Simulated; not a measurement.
# Bi4MnS7Se, r2SCAN: a self-consistent calculation at fixed positions

Program: an electronic-structure code (development build), plane waves with its own PAW datasets. The cell is a crystal's, with a point defect. It was generated, and needn't be a real material.

## Input

Lengths are in Å, energies in eV and positions fractional. Keys for the starting density, mixing and convergence are left out.

```yaml
crystal:
  lattice:
    - [0.006202, 4.004091, 0.01578]
    - [6.508586, -1.991957, 0.069364]
    - [2.901378, -0.040766, -11.493029]
  atoms:
    - { symbol: Bi, position: [0.10408, 0.24499, 0.080825] }
    - { symbol: Bi, position: [0.829215, 0.756734, 0.910895] }
    - { symbol: Bi, position: [0.383119, 0.622063, 0.340041] }
    - { symbol: Bi, position: [0.660037, 0.335554, 0.67854] }
    - { symbol: Mn, position: [0.97156, 0.971857, 0.522903] }
    - { symbol: S, position: [0.018976, 0.941627, 0.299909] }
    - { symbol: S, position: [0.040618, 0.052083, 0.712176] }
    - { symbol: S, position: [0.22681, 0.498691, 0.85908] }
    - { symbol: S, position: [0.769221, 0.504379, 0.142142] }
    - { symbol: S, position: [0.37236, 0.690472, 0.553141] }
    - { symbol: S, position: [0.614791, 0.300865, 0.463483] }
    - { symbol: S, position: [0.479274, 0.967812, 0.00129] }
    - { symbol: Se, position: [0.099539, 0.780989, 0.13541] }
kpoints:
  mp_grid: { grid: [5, 3, 2], shift: [0.0, 0.0, 0.5] }
magnetization:
  spin_polarized: false
scf:
  occupations: { method: fermi_dirac }
  lower_state_search: "off"
hamiltonian:
  pseudopotentials: { kind: paw }
  xc: r2scan
basis:
  ecutwfc: 500
```

## Result

- Free energy: -65363.3048 eV per cell, -5027.9465 eV per atom (its zero depends on the PAW datasets)
- Energy extrapolated to zero smearing: -65363.1761 eV per cell
- Valence electrons: 133
- k-points at the start of the run: 15
- Spin: not polarised

Electrons near each atom are the smooth valence density's integral over a sphere (radii in Å: Bi 1.40, Mn 1.40, S 1.32, Se 1.40). The spheres may overlap, only waves up to 11 Å⁻¹ are summed, and the values aren't ionic charges.

| Atom | Electrons |
|---|---|
| Bi 1 | 12.72 |
| Bi 2 | 12.75 |
| Bi 3 | 12.67 |
| Bi 4 | 12.64 |
| Mn 5 | 13.98 |
| S 6 | 5.30 |
| S 7 | 5.37 |
| S 8 | 5.27 |
| S 9 | 5.77 |
| S 10 | 5.24 |
| S 11 | 5.26 |
| S 12 | 5.55 |
| Se 13 | 15.91 |

Long-wave Fourier components of the smooth valence density, as its integral over the cell times exp(-iG·r), in electrons:

| h k l | d, Å | Re | Im |
|---|---|---|---|
| 0 0 1 | 11.526 | 5.22 | -7.49 |
| 0 1 0 | 6.332 | 2.58 | 15.6 |
| 0 1 1 | 6.193 | 11.5 | 9.17 |
| 0 0 2 | 5.763 | 12.8 | -15.9 |
| 0 1 -1 | 5.073 | -18.1 | 5.83 |
| 0 1 2 | 4.864 | -1.80 | -5.72 |
| 0 0 3 | 3.842 | -4.71 | -5.20 |
| 0 1 -2 | 3.840 | 28.8 | 9.50 |
| 1 0 0 | 3.823 | 20.8 | -2.93 |
| 1 -1 0 | 3.812 | 17.2 | -8.02 |
| 1 -1 -1 | 3.706 | -7.95 | -7.85 |
| 1 0 1 | 3.699 | -6.40 | -10.6 |
| 0 1 3 | 3.688 | -28.2 | -8.53 |
| 1 0 -1 | 3.562 | 29.1 | 0.93 |

This state isn't known to be the ground state.
